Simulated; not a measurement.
# Bi2Cs2F6, r2SCAN: a self-consistent calculation at fixed positions

Program: an electronic-structure code (development build), plane waves with its own PAW datasets. The cell is a known structure type with other elements put in, then strained and with its atoms displaced. It was generated, and needn't be a real material.

## Input

Lengths are in Å, energies in eV and positions fractional. Keys for the starting density, mixing and convergence are left out.

```yaml
crystal:
  lattice:
    - [-0.04705, 4.480868, 4.587598]
    - [4.838575, -0.224981, 4.765529]
    - [4.719688, 4.539912, -0.106094]
  atoms:
    - { symbol: Bi, position: [0.492947, 0.489432, 0.501177] }
    - { symbol: Cs, position: [0.257249, 0.2531, 0.266632] }
    - { symbol: Cs, position: [0.720449, 0.759619, 0.77778] }
    - { symbol: F, position: [0.774003, 0.244385, 0.219617] }
    - { symbol: F, position: [0.256313, 0.748149, 0.207514] }
    - { symbol: F, position: [0.212028, 0.768236, 0.770435] }
    - { symbol: F, position: [0.752566, 0.244038, 0.786723] }
    - { symbol: F, position: [0.209962, 0.22947, 0.767181] }
    - { symbol: F, position: [0.792515, 0.769154, 0.226599] }
    - { symbol: Bi, position: [0.018325, 0.974483, 0.000582] }
kpoints:
  mp_grid: { grid: [4, 3, 4], shift: [0.5, 0.0, 0.0] }
magnetization:
  spin_polarized: false
scf:
  occupations: { method: methfessel_paxton, width: 0.0656 }
  lower_state_search: "off"
hamiltonian:
  pseudopotentials: { kind: paw }
  xc: r2scan
total_charge: 1
basis:
  ecutwfc: 500
```

## Result

- Free energy: -41064.7288 eV per cell, -4106.4729 eV per atom (its zero depends on the PAW datasets)
- Energy extrapolated to zero smearing: -41064.7293 eV per cell
- Valence electrons: 89
- k-points at the start of the run: 24
- Spin: not polarised

Electrons near each atom are the smooth valence density's integral over a sphere (radii in Å: Bi 1.40, Cs 1.40, F 0.96). The spheres may overlap, only waves up to 11 Å⁻¹ are summed, and the values aren't ionic charges.

| Atom | Electrons |
|---|---|
| Bi 1 | 12.41 |
| Cs 2 | 6.66 |
| Cs 3 | 6.66 |
| F 4 | 6.67 |
| F 5 | 6.75 |
| F 6 | 6.73 |
| F 7 | 6.69 |
| F 8 | 6.72 |
| F 9 | 6.74 |
| Bi 10 | 12.91 |

Long-wave Fourier components of the smooth valence density, as its integral over the cell times exp(-iG·r), in electrons:

| h k l | d, Å | Re | Im |
|---|---|---|---|
| 0 1 0 | 5.649 | 2.90 | 0.95 |
| 0 0 1 | 5.464 | 7.43 | 0.15 |
| 1 0 0 | 5.368 | 4.30 | -1.76 |
| 1 1 1 | 5.295 | 7.58 | -0.68 |
| 0 1 1 | 4.800 | 23.8 | 5.28 |
| 1 1 0 | 4.723 | 24.4 | 1.38 |
| 1 0 1 | 4.614 | 23.9 | 1.13 |
| 0 1 -1 | 3.405 | 13.9 | 2.06 |
| 1 2 1 | 3.389 | 13.4 | 2.35 |
| 1 -1 0 | 3.385 | 13.2 | -2.20 |
| 1 0 -1 | 3.344 | 13.8 | 0.63 |
| 1 1 2 | 3.271 | 13.7 | -1.28 |
| 2 1 1 | 3.205 | 13.3 | 1.29 |
| 0 2 1 | 2.936 | -5.17 | 1.56 |

This state isn't known to be the ground state.
